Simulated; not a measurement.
# Pd2Bi4, a composed functional: a self-consistent calculation at fixed positions

Program: an electronic-structure code (development build), plane waves with its own PAW datasets. The cell is a known structure type with other elements put in, at an estimated volume. It was generated, and needn't be a real material.

## Input

Lengths are in Å, energies in eV and positions fractional. Keys for the starting density, mixing and convergence are left out.

```yaml
crystal:
  lattice:
    - [0.0, 4.119001, 0.0]
    - [6.526744, -2.0595, 0.0]
    - [1.070981, 0.0, -5.515757]
  atoms:
    - { symbol: Pd, position: [0.23124, 0.46248, 0.6517] }
    - { symbol: Pd, position: [0.76876, 0.53752, 0.3483] }
    - { symbol: Bi, position: [0.41717, 0.83434, 0.3019] }
    - { symbol: Bi, position: [0.58283, 0.16566, 0.6981] }
    - { symbol: Bi, position: [0.15928, 0.31856, 0.17996] }
    - { symbol: Bi, position: [0.84072, 0.68144, 0.82004] }
kpoints:
  mp_grid: { grid: [3, 2, 2], shift: [0, 0, 0] }
magnetization:
  spin_polarized: false
scf:
  occupations: { method: fermi_dirac, width: 0.0387 }
hamiltonian:
  pseudopotentials: { kind: paw }
  xc:
    exchange: pbe
    correlation: pbe
    exx: { coeff: 0.226, omega: 0.318 }
basis:
  ecutwfc: 420
```

## Result

The hybrid ran on the mesh above. Its free energy and density were then corrected to a 5×3×3 mesh, by adding the change that a PBE run showed between the two meshes.

- Free energy: -63551.3192 eV per cell, -10591.8865 eV per atom (its zero depends on the PAW datasets)
- Valence electrons: 96
- k-points at the start of the run: 8
- Spin: not polarised

Electrons near each atom are the smooth valence density's integral over a sphere (radii in Å: Pd 1.40, Bi 1.40). The spheres may overlap, only waves up to 11 Å⁻¹ are summed, and the values aren't ionic charges.

| Atom | Electrons |
|---|---|
| Pd 1 | 17.57 |
| Pd 2 | 17.57 |
| Bi 3 | 12.82 |
| Bi 4 | 12.82 |
| Bi 5 | 12.80 |
| Bi 6 | 12.80 |

Long-wave Fourier components of the smooth valence density, as its integral over the cell times exp(-iG·r), in electrons:

| h k l | d, Å | Re | Im |
|---|---|---|---|
| 0 1 0 | 6.407 | -29.4 | 0.00 |
| 0 0 1 | 5.516 | -15.7 | 0.00 |
| 0 1 1 | 4.640 | 14.8 | 0.00 |
| 1 0 0 | 3.921 | -3.29 | 0.00 |
| 1 -1 0 | 3.921 | -3.28 | 0.00 |
| 0 1 -1 | 3.834 | 3.58 | 0.00 |
| 1 0 1 | 3.288 | 6.10 | 0.00 |
| 1 -1 -1 | 3.288 | 6.11 | 0.00 |
| 0 2 0 | 3.204 | 2.70 | 0.00 |
| 1 0 -1 | 3.111 | 7.32 | 0.00 |
| 1 -1 1 | 3.111 | 7.32 | 0.00 |
| 0 2 1 | 3.033 | 1.30 | 0.00 |
| 1 -2 0 | 2.965 | -23.5 | 0.00 |
| 1 1 0 | 2.965 | -23.5 | 0.00 |

This state isn't known to be the ground state.
